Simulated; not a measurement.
# Se2ErRb, r2SCAN with spin-orbit coupling: a self-consistent calculation at fixed positions

Program: an electronic-structure code (development build), plane waves with its own PAW datasets. The cell is a known structure type with other elements put in, at an estimated volume. It was generated, and needn't be a real material.

## Input

Lengths are in Å, energies in eV and positions fractional. Keys for the starting density, mixing and convergence are left out.

```yaml
crystal:
  lattice:
    - [2.099439, 3.636333, 0.0]
    - [-2.099439, 3.636333, 0.0]
    - [0.0, -2.424222, 7.733111]
  atoms:
    - { symbol: Se, position: [0.2337, 0.2337, 0.7011] }
    - { symbol: Se, position: [0.7663, 0.7663, 0.2989] }
    - { symbol: Er, position: [0.5, 0.5, 0.5], spin: 3, spin_axis: [0.0, -0.29913, 0.95421] }
    - { symbol: Rb, position: [0.0, 0.0, 0.0] }
kpoints:
  mp_grid: { grid: [5, 5, 3], shift: [0.5, 0.5, 0.0] }
magnetization:
  noncollinear: true
  spin_orbit: true
scf:
  occupations: { method: cold, width: 0.1628 }
hamiltonian:
  pseudopotentials: { kind: paw_fr }
  xc: r2scan
basis:
  ecutwfc: 500
```

## Result

- Free energy: -26309.2234 eV per cell, -6577.3059 eV per atom (its zero depends on the PAW datasets)
- Energy extrapolated to zero smearing: -26309.2234 eV per cell
- Valence electrons: 63
- k-points at the start of the run: 24
- Spin: spinor wavefunctions
- Total spin moment of the cell: about (0.0, -0.9, 2.8) μB

Electrons near each atom are the smooth valence density's integral over a sphere (radii in Å: Se 1.40, Er 1.40, Rb 1.40). The spheres may overlap, only waves up to 11 Å⁻¹ are summed, and the values aren't ionic charges. The spin moments are the program's own, under a smooth weight round each atom that overlaps its neighbours', so an atom can show some of a neighbour's spin and they needn't add up to the total.

| Atom | Electrons | Spin moment (x, y, z), μB |
|---|---|---|
| Se 1 | 15.15 | 0.00, 0.00, 0.01 |
| Se 2 | 15.15 | 0.00, 0.00, 0.01 |
| Er 3 | 19.68 | 0.00, -0.85, 2.70 |
| Rb 4 | 7.48 | 0.00, 0.00, 0.00 |

Long-wave Fourier components of the smooth valence density, as its integral over the cell times exp(-iG·r), in electrons:

| h k l | d, Å | Re | Im |
|---|---|---|---|
| 0 0 1 | 7.733 | -21.6 | 0.00 |
| 0 0 2 | 3.867 | 1.20 | 0.00 |
| 0 1 0 | 3.592 | -8.25 | 0.00 |
| 1 0 0 | 3.592 | -8.25 | 0.00 |
| 1 1 -1 | 3.592 | -8.24 | 0.00 |
| 0 1 -1 | 3.470 | -2.92 | 0.00 |
| 1 0 -1 | 3.470 | -2.92 | 0.00 |
| 1 1 0 | 3.470 | -2.92 | 0.00 |
| 0 1 1 | 3.081 | 39.4 | 0.00 |
| 1 0 1 | 3.081 | 39.4 | 0.00 |
| 1 1 -2 | 3.081 | 39.4 | 0.00 |
| 0 1 -2 | 2.862 | 0.41 | 0.00 |
| 1 0 -2 | 2.862 | 0.41 | 0.00 |
| 1 1 1 | 2.862 | 0.42 | 0.00 |

This state isn't known to be the ground state. An open f shell has many self-consistent states, and a run often ends in a higher one.
